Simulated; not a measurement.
# Ga2Na2P4Rb4, r2SCAN: a self-consistent calculation at fixed positions

Program: an electronic-structure code (development build), plane waves with its own PAW datasets. The cell is a known structure type with other elements put in, at an estimated volume, with no exact symmetry. It was generated, and needn't be a real material.

## Input

Lengths are in Å, energies in eV and positions fractional. Keys for the starting density, mixing and convergence are left out.

```yaml
crystal:
  lattice:
    - [-0.06583327, -0.00580528, 6.62034]
    - [6.77407219, -0.0321521, -0.06801311]
    - [3.38472709, 7.33131969, -3.35074687]
  atoms:
    - { symbol: Ga, position: [0.772646, 0.496763, 0.997115] }
    - { symbol: Ga, position: [0.28111, 0.517141, 0.023667] }
    - { symbol: Na, position: [0.243013, 0.964408, 0.962962] }
    - { symbol: Na, position: [0.718948, 0.972584, 0.997194] }
    - { symbol: P, position: [0.601147, 0.587404, 0.183181] }
    - { symbol: P, position: [0.435016, 0.403408, 0.806217] }
    - { symbol: P, position: [0.909306, 0.777291, 0.81969] }
    - { symbol: P, position: [0.054609, 0.19942, 0.196783] }
    - { symbol: Rb, position: [0.805876, 0.423921, 0.678587] }
    - { symbol: Rb, position: [0.15353, 0.579221, 0.336292] }
    - { symbol: Rb, position: [0.693421, 0.055863, 0.358266] }
    - { symbol: Rb, position: [0.319945, 0.960653, 0.649297] }
kpoints:
  mp_grid: { grid: [3, 3, 3], shift: [0.0, 0.0, 0.0] }
magnetization:
  spin_polarized: false
scf:
  occupations: { method: gaussian, width: 0.0792 }
  lower_state_search: "off"
hamiltonian:
  pseudopotentials: { kind: paw }
  xc: r2scan
basis:
  ecutwfc: 500
```

## Result

- Free energy: -26711.6199 eV per cell, -2225.9683 eV per atom (its zero depends on the PAW datasets)
- Energy extrapolated to zero smearing: -26711.6199 eV per cell
- Valence electrons: 100
- k-points at the start of the run: 14
- Spin: not polarised

Electrons near each atom are the smooth valence density's integral over a sphere (radii in Å: Ga 1.40, Na 1.40, P 1.39, Rb 1.40). The spheres may overlap, only waves up to 11 Å⁻¹ are summed, and the values aren't ionic charges.

| Atom | Electrons |
|---|---|
| Ga 1 | 12.22 |
| Ga 2 | 12.02 |
| Na 3 | 8.34 |
| Na 4 | 8.35 |
| P 5 | 4.61 |
| P 6 | 4.38 |
| P 7 | 4.53 |
| P 8 | 4.41 |
| Rb 9 | 7.53 |
| Rb 10 | 7.50 |
| Rb 11 | 7.49 |
| Rb 12 | 7.48 |

Long-wave Fourier components of the smooth valence density, as its integral over the cell times exp(-iG·r), in electrons:

| h k l | d, Å | Re | Im |
|---|---|---|---|
| 0 0 1 | 7.344 | 30.6 | 1.01 |
| 0 1 0 | 6.173 | -11.3 | 3.49 |
| 0 1 1 | 6.128 | -12.5 | 7.65 |
| 1 0 -1 | 6.039 | -1.13 | 3.42 |
| 1 0 0 | 6.030 | -0.54 | 2.65 |
| 1 -1 -1 | 4.782 | -10.9 | -0.22 |
| 1 1 0 | 4.687 | 1.86 | -0.98 |
| 1 -1 0 | 4.017 | -8.57 | -1.77 |
| 1 -1 -2 | 3.998 | 1.23 | 4.48 |
| 0 1 -1 | 3.986 | -8.55 | 1.56 |
| 1 1 -1 | 3.966 | -9.06 | -1.04 |
| 0 1 2 | 3.950 | -4.40 | 10.3 |
| 1 0 -2 | 3.940 | -1.43 | -2.64 |
| 1 1 1 | 3.937 | 13.3 | -1.57 |

This state isn't known to be the ground state.
